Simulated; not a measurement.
# Mo2Ta2N2, PBE: a self-consistent calculation at fixed positions

Program: an electronic-structure code (development build), plane waves with its own PAW datasets. The cell matches entry 1525430 of the Crystallography Open Database, at 0.995 times its volume per atom.

## Input

Lengths are in Å, energies in eV and positions fractional. Keys for the starting density, mixing and convergence are left out.

```yaml
crystal:
  lattice:
    - [3.076054, 0.0, 0.0]
    - [0.0, 3.076054, 0.0]
    - [0.0, 0.0, 7.787478]
  atoms:
    - { symbol: Mo, position: [0.0, 0.5, 0.9] }
    - { symbol: Mo, position: [0.5, 0.0, 0.1] }
    - { symbol: Ta, position: [0.0, 0.5, 0.335] }
    - { symbol: Ta, position: [0.5, 0.0, 0.665] }
    - { symbol: "N", position: [0.0, 0.5, 0.617] }
    - { symbol: "N", position: [0.5, 0.0, 0.383] }
kpoints:
  mp_grid: { grid: [6, 6, 3], shift: [0.0, 0.0, 0.0] }
magnetization:
  spin_polarized: false
scf:
  occupations: { method: fermi_dirac }
  lower_state_search: "off"
hamiltonian:
  pseudopotentials: { kind: paw }
  xc: pbe
basis:
  ecutwfc: 420
```

## Result

- Free energy: -30549.0430 eV per cell, -5091.5072 eV per atom (its zero depends on the PAW datasets)
- Energy extrapolated to zero smearing: -30549.0055 eV per cell
- Valence electrons: 64
- k-points at the start of the run: 20
- Spin: not polarised

Electrons near each atom are the smooth valence density's integral over a sphere (radii in Å: Mo 1.40, Ta 1.40, N 1.02). The spheres may overlap, only waves up to 11 Å⁻¹ are summed, and the values aren't ionic charges.

| Atom | Electrons |
|---|---|
| Mo 1 | 13.00 |
| Mo 2 | 13.00 |
| Ta 3 | 11.55 |
| Ta 4 | 11.55 |
| N 5 | 5.10 |
| N 6 | 5.10 |

Long-wave Fourier components of the smooth valence density, as its integral over the cell times exp(-iG·r), in electrons:

| h k l | d, Å | Re | Im |
|---|---|---|---|
| 0 0 1 | 7.787 | 1.88 | 0.00 |
| 0 0 2 | 3.894 | -1.35 | 0.00 |
| 0 1 1 | 2.861 | 0.00 | -2.27 |
| 0 1 -1 | 2.861 | 0.00 | 2.27 |
| 1 0 1 | 2.861 | 0.00 | 2.27 |
| 1 0 -1 | 2.861 | 0.00 | -2.27 |
| 0 0 3 | 2.596 | 10.1 | 0.00 |
| 0 1 2 | 2.414 | 0.00 | -14.2 |
| 0 1 -2 | 2.414 | 0.00 | 14.2 |
| 1 0 2 | 2.414 | 0.00 | 14.2 |
| 1 0 -2 | 2.414 | 0.00 | -14.2 |
| 1 1 0 | 2.175 | -22.9 | 0.00 |
| 1 -1 0 | 2.175 | -22.9 | 0.00 |
| 1 1 1 | 2.095 | -0.32 | 0.00 |

This state isn't known to be the ground state.
